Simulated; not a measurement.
# Ca4Au4Pb2, PBE: a self-consistent calculation at fixed positions

Program: an electronic-structure code (development build), plane waves with its own PAW datasets. The cell is strained, with displaced atoms. It was generated, and needn't be a real material.

## Input

Lengths are in Å, energies in eV and positions fractional. Keys for the starting density, mixing and convergence are left out.

```yaml
crystal:
  lattice:
    - [7.809719, -0.026074, 0.056205]
    - [-0.026074, 7.902687, 0.053546]
    - [0.026749, 0.025483, 3.724037]
  atoms:
    - { symbol: Ca, position: [0.172588, 0.671239, 0.553675] }
    - { symbol: Ca, position: [0.310838, 0.172759, 0.527535] }
    - { symbol: Ca, position: [0.816545, 0.332252, 0.556146] }
    - { symbol: Ca, position: [0.672659, 0.83999, 0.49294] }
    - { symbol: Au, position: [0.653727, 0.114025, 0.962766] }
    - { symbol: Au, position: [0.877015, 0.645398, 0.942901] }
    - { symbol: Au, position: [0.395877, 0.87371, 0.014547] }
    - { symbol: Au, position: [0.124065, 0.360861, 0.01508] }
    - { symbol: Pb, position: [0.962996, 0.010017, 0.009756] }
    - { symbol: Pb, position: [0.488776, 0.509851, 0.991492] }
kpoints:
  mp_grid: { grid: [3, 3, 5], shift: [0.0, 0.0, 0.0] }
magnetization:
  spin_polarized: false
scf:
  occupations: { method: fermi_dirac }
  lower_state_search: "off"
hamiltonian:
  pseudopotentials: { kind: paw }
  xc: pbe
basis:
  ecutwfc: 420
```

## Result

- Free energy: -83682.4565 eV per cell, -8368.2457 eV per atom (its zero depends on the PAW datasets)
- Energy extrapolated to zero smearing: -83682.3492 eV per cell
- Valence electrons: 144
- k-points at the start of the run: 23
- Spin: not polarised

Electrons near each atom are the smooth valence density's integral over a sphere (radii in Å: Ca 1.40, Au 1.40, Pb 1.40). The spheres may overlap, only waves up to 11 Å⁻¹ are summed, and the values aren't ionic charges.

| Atom | Electrons |
|---|---|
| Ca 1 | 8.56 |
| Ca 2 | 8.54 |
| Ca 3 | 8.63 |
| Ca 4 | 8.68 |
| Au 5 | 18.07 |
| Au 6 | 17.94 |
| Au 7 | 17.94 |
| Au 8 | 17.93 |
| Pb 9 | 12.19 |
| Pb 10 | 12.07 |

Long-wave Fourier components of the smooth valence density, as its integral over the cell times exp(-iG·r), in electrons:

| h k l | d, Å | Re | Im |
|---|---|---|---|
| 0 1 0 | 7.902 | 3.87 | 1.15 |
| 1 0 0 | 7.809 | 1.14 | 5.57 |
| 1 -1 0 | 5.573 | -13.5 | 11.3 |
| 1 1 0 | 5.536 | -16.9 | 2.80 |
| 0 2 0 | 3.951 | 0.41 | -1.25 |
| 2 0 0 | 3.905 | -0.17 | 4.52 |
| 0 0 1 | 3.724 | 46.5 | 10.8 |
| 1 -2 0 | 3.535 | -23.2 | 7.33 |
| 1 2 0 | 3.516 | 12.1 | -0.63 |
| 2 -1 0 | 3.510 | 18.3 | -5.23 |
| 2 1 0 | 3.491 | -23.2 | 9.38 |
| 0 1 1 | 3.386 | 1.77 | -2.54 |
| 1 0 1 | 3.380 | -5.70 | 5.46 |
| 0 1 -1 | 3.351 | 2.86 | 3.86 |

This state isn't known to be the ground state.
